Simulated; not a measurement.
# Sr2V2O6, PBE +U: a self-consistent calculation at fixed positions

Program: an electronic-structure code (development build), plane waves with its own PAW datasets. The cell matches entry 1512117 of the Crystallography Open Database, at 0.967 times its volume per atom.

## Input

Lengths are in Å, energies in eV and positions fractional. Keys for the starting density, mixing and convergence are left out.

```yaml
crystal:
  lattice:
    - [3.79747298, 0.0, 3.79747298]
    - [0.0, 3.79747298, 0.0]
    - [3.79747298, 0.0, -3.79747298]
  atoms:
    - { symbol: Sr, position: [0.0, 0.5, 0.5], spin: 0.0 }
    - { symbol: Sr, position: [0.5, 0.5, 0.0], spin: 0.0 }
    - { symbol: V, position: [0.0, 0.0, 0.0], spin: 2.0 }
    - { symbol: V, position: [0.5, 0.0, 0.5], spin: 2.0 }
    - { symbol: O, position: [0.25, 0.0, 0.25], spin: 0.0 }
    - { symbol: O, position: [0.75, 0.0, 0.75], spin: 0.0 }
    - { symbol: O, position: [0.0, 0.5, 0.0], spin: 0.0 }
    - { symbol: O, position: [0.5, 0.5, 0.5], spin: 0.0 }
    - { symbol: O, position: [0.25, 0.0, 0.75], spin: 0.0 }
    - { symbol: O, position: [0.75, 0.0, 0.25], spin: 0.0 }
kpoints:
  mp_grid: { grid: [4, 5, 4], shift: [0.0, 0.0, 0.0] }
magnetization:
  spin_polarized: true
scf:
  occupations: { method: tetrahedron }
hamiltonian:
  pseudopotentials: { kind: paw }
  xc: pbe
  hubbard: { projectors: atomic, sites: [{ species: V, l: d, u_eff: 1.18 }] }
basis:
  ecutwfc: 420
```

## Result

- Free energy: -16327.4194 eV per cell, -1632.7419 eV per atom (its zero depends on the PAW datasets)
- Valence electrons: 82
- k-points at the start of the run: 18
- Spin: collinear
- Total spin moment of the cell: about 1.9 μB

Electrons near each atom are the smooth valence density's integral over a sphere (radii in Å: Sr 1.40, V 1.40, O 0.95). The spheres may overlap, only waves up to 11 Å⁻¹ are summed, and the values aren't ionic charges. The spin moments are the program's own, from other spheres that don't overlap.

| Atom | Electrons | Spin moment, μB |
|---|---|---|
| Sr 1 | 8.12 | 0.00 |
| Sr 2 | 8.12 | 0.00 |
| V 3 | 13.75 | 0.78 |
| V 4 | 13.75 | 0.78 |
| O 5 | 5.77 | -0.02 |
| O 6 | 5.77 | -0.02 |
| O 7 | 5.77 | -0.02 |
| O 8 | 5.77 | -0.02 |
| O 9 | 5.77 | -0.02 |
| O 10 | 5.77 | -0.02 |

Long-wave Fourier components of the smooth valence density, as its integral over the cell times exp(-iG·r), in electrons:

| h k l | d, Å | Re | Im |
|---|---|---|---|
| 0 1 0 | 3.797 | 17.2 | 0.00 |
| 1 0 1 | 3.797 | 17.2 | 0.00 |
| 1 0 -1 | 3.797 | 17.2 | 0.00 |
| 0 0 2 | 2.685 | 14.8 | 0.00 |
| 1 1 1 | 2.685 | 14.8 | 0.00 |
| 1 1 -1 | 2.685 | 14.8 | 0.00 |
| 1 -1 1 | 2.685 | 14.8 | 0.00 |
| 1 -1 -1 | 2.685 | 14.8 | 0.00 |
| 2 0 0 | 2.685 | 14.8 | 0.00 |
| 0 1 2 | 2.192 | -13.7 | 0.00 |
| 0 1 -2 | 2.192 | -13.7 | 0.00 |
| 2 1 0 | 2.192 | -13.7 | 0.00 |
| 2 -1 0 | 2.192 | -13.7 | 0.00 |
| 0 2 0 | 1.899 | 31.5 | 0.00 |

This state isn't known to be the ground state.
